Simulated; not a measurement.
# GeSnNi2Co2, a composed functional: a self-consistent calculation at fixed positions

Program: an electronic-structure code (development build), plane waves with its own PAW datasets. The cell is a crystal's, with a point defect. It was generated, and needn't be a real material.

## Input

Lengths are in Å, energies in eV and positions fractional. Keys for the starting density, mixing and convergence are left out.

```yaml
crystal:
  lattice:
    - [1.944842, 3.362154, -0.023833]
    - [-2.092016, 3.447124, 0.008471]
    - [-0.040836, -0.011211, 5.264452]
  atoms:
    - { symbol: Ge, position: [0.254444, 0.329955, 0.309] }
    - { symbol: Sn, position: [0.679572, 0.712383, 0.738918] }
    - { symbol: Ni, position: [0.324857, 0.327489, 0.753114] }
    - { symbol: Ni, position: [0.670008, 0.660328, 0.260642] }
    - { symbol: Co, position: [0.027197, 0.963016, 0.962513] }
    - { symbol: Co, position: [0.947353, 0.035707, 0.498867] }
kpoints:
  mp_grid: { grid: [5, 5, 4], shift: [0.0, 0.0, 0.0] }
magnetization:
  spin_polarized: false
scf:
  occupations: { method: tetrahedron }
  lower_state_search: "off"
hamiltonian:
  pseudopotentials: { kind: paw }
  xc: { exchange: { rpbe: 0.23, pbe: 0.77 }, correlation: pbesol }
basis:
  ecutwfc: 420
```

## Result

- Free energy: -32291.4386 eV per cell, -5381.9064 eV per atom (its zero depends on the PAW datasets)
- Valence electrons: 98
- k-points at the start of the run: 51
- Spin: not polarised

Electrons near each atom are the smooth valence density's integral over a sphere (radii in Å: Ge 1.40, Sn 1.40, Ni 1.38, Co 1.39). The spheres may overlap, only waves up to 11 Å⁻¹ are summed, and the values aren't ionic charges.

| Atom | Electrons |
|---|---|
| Ge 1 | 13.67 |
| Sn 2 | 13.09 |
| Ni 3 | 18.51 |
| Ni 4 | 18.27 |
| Co 5 | 16.92 |
| Co 6 | 17.19 |

Long-wave Fourier components of the smooth valence density, as its integral over the cell times exp(-iG·r), in electrons:

| h k l | d, Å | Re | Im |
|---|---|---|---|
| 0 0 1 | 5.264 | -6.38 | 3.60 |
| 0 1 0 | 3.537 | 4.65 | -0.68 |
| 1 0 0 | 3.407 | 8.32 | -0.30 |
| 1 1 0 | 3.402 | -4.51 | 1.01 |
| 0 1 1 | 2.951 | 8.88 | 13.3 |
| 0 1 -1 | 2.920 | -5.29 | 1.03 |
| 1 0 -1 | 2.881 | -7.52 | -4.19 |
| 1 1 -1 | 2.864 | 16.8 | -4.00 |
| 1 1 1 | 2.851 | -10.0 | 2.10 |
| 1 0 1 | 2.840 | 9.07 | -4.14 |
| 0 0 2 | 2.632 | -16.9 | 12.8 |
| 0 1 2 | 2.123 | 36.9 | 1.17 |
| 0 1 -2 | 2.100 | 29.9 | -1.44 |
| 1 0 -2 | 2.099 | 25.2 | -1.36 |

This state isn't known to be the ground state.
